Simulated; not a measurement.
# Na4ZnP2, a composed functional: a self-consistent calculation at fixed positions

Program: an electronic-structure code (development build), plane waves with its own PAW datasets. The cell is a known structure type with other elements put in, at an estimated volume. It was generated, and needn't be a real material.

## Input

Lengths are in Å, energies in eV and positions fractional. Keys for the starting density, mixing and convergence are left out.

```yaml
crystal:
  lattice:
    - [4.981558, 0.0, 0.0]
    - [2.490432, 4.314755, 0.0]
    - [2.490666, 1.438252, 7.754609]
  atoms:
    - { symbol: Na, position: [0.7912, 0.7912, 0.6264] }
    - { symbol: Na, position: [0.2088, 0.2088, 0.3736] }
    - { symbol: Na, position: [0.61521, 0.61521, 0.15437] }
    - { symbol: Na, position: [0.38479, 0.38479, 0.84563] }
    - { symbol: Zn, position: [0.0, 0.0, 0.0] }
    - { symbol: P, position: [0.91465, 0.91465, 0.25605] }
    - { symbol: P, position: [0.08535, 0.08535, 0.74395] }
kpoints:
  mp_grid: { grid: [3, 3, 1], shift: [0, 0, 0] }
magnetization:
  spin_polarized: false
scf:
  occupations: { method: cold, width: 0.0218 }
hamiltonian:
  pseudopotentials: { kind: paw }
  xc:
    exchange: pbe
    correlation: pbe
    exx: { coeff: 0.123, omega: 0.237 }
basis:
  ecutwfc: 420
```

## Result

The hybrid ran on the mesh above. Its free energy and density were then corrected to a 4×4×3 mesh, by adding the change that a PBE run showed between the two meshes.

- Free energy: -10778.8020 eV per cell, -1539.8289 eV per atom (its zero depends on the PAW datasets)
- Valence electrons: 58
- k-points at the start of the run: 5
- Spin: not polarised

Electrons near each atom are the smooth valence density's integral over a sphere (radii in Å: Na 1.40, Zn 1.40, P 1.39). The spheres may overlap, only waves up to 11 Å⁻¹ are summed, and the values aren't ionic charges.

| Atom | Electrons |
|---|---|
| Na 1 | 8.28 |
| Na 2 | 8.28 |
| Na 3 | 8.29 |
| Na 4 | 8.29 |
| Zn 5 | 12.07 |
| P 6 | 4.76 |
| P 7 | 4.76 |

Long-wave Fourier components of the smooth valence density, as the integral over the cell of the density times exp(-iG·r), in electrons:

| h k l | d, Å | Re | Im |
|---|---|---|---|
| 0 0 1 | 7.755 | 8.57 | 0.00 |
| 0 1 0 | 4.242 | 8.04 | 0.00 |
| 1 0 0 | 4.242 | 8.04 | 0.00 |
| 1 1 1 | 4.242 | 8.03 | 0.00 |
| 0 1 1 | 4.045 | 1.58 | 0.00 |
| 1 0 1 | 4.045 | 1.58 | 0.00 |
| 1 1 0 | 4.045 | 1.59 | 0.00 |
| 0 0 2 | 3.877 | -2.03 | 0.00 |
| 0 1 -1 | 3.465 | -0.05 | 0.00 |
| 1 0 -1 | 3.465 | -0.05 | 0.00 |
| 1 1 2 | 3.465 | -0.05 | 0.00 |
| 0 1 2 | 3.164 | 30.2 | 0.00 |
| 1 0 2 | 3.164 | 30.2 | 0.00 |
| 1 1 -1 | 3.163 | 30.2 | 0.00 |

This state isn't known to be the ground state.
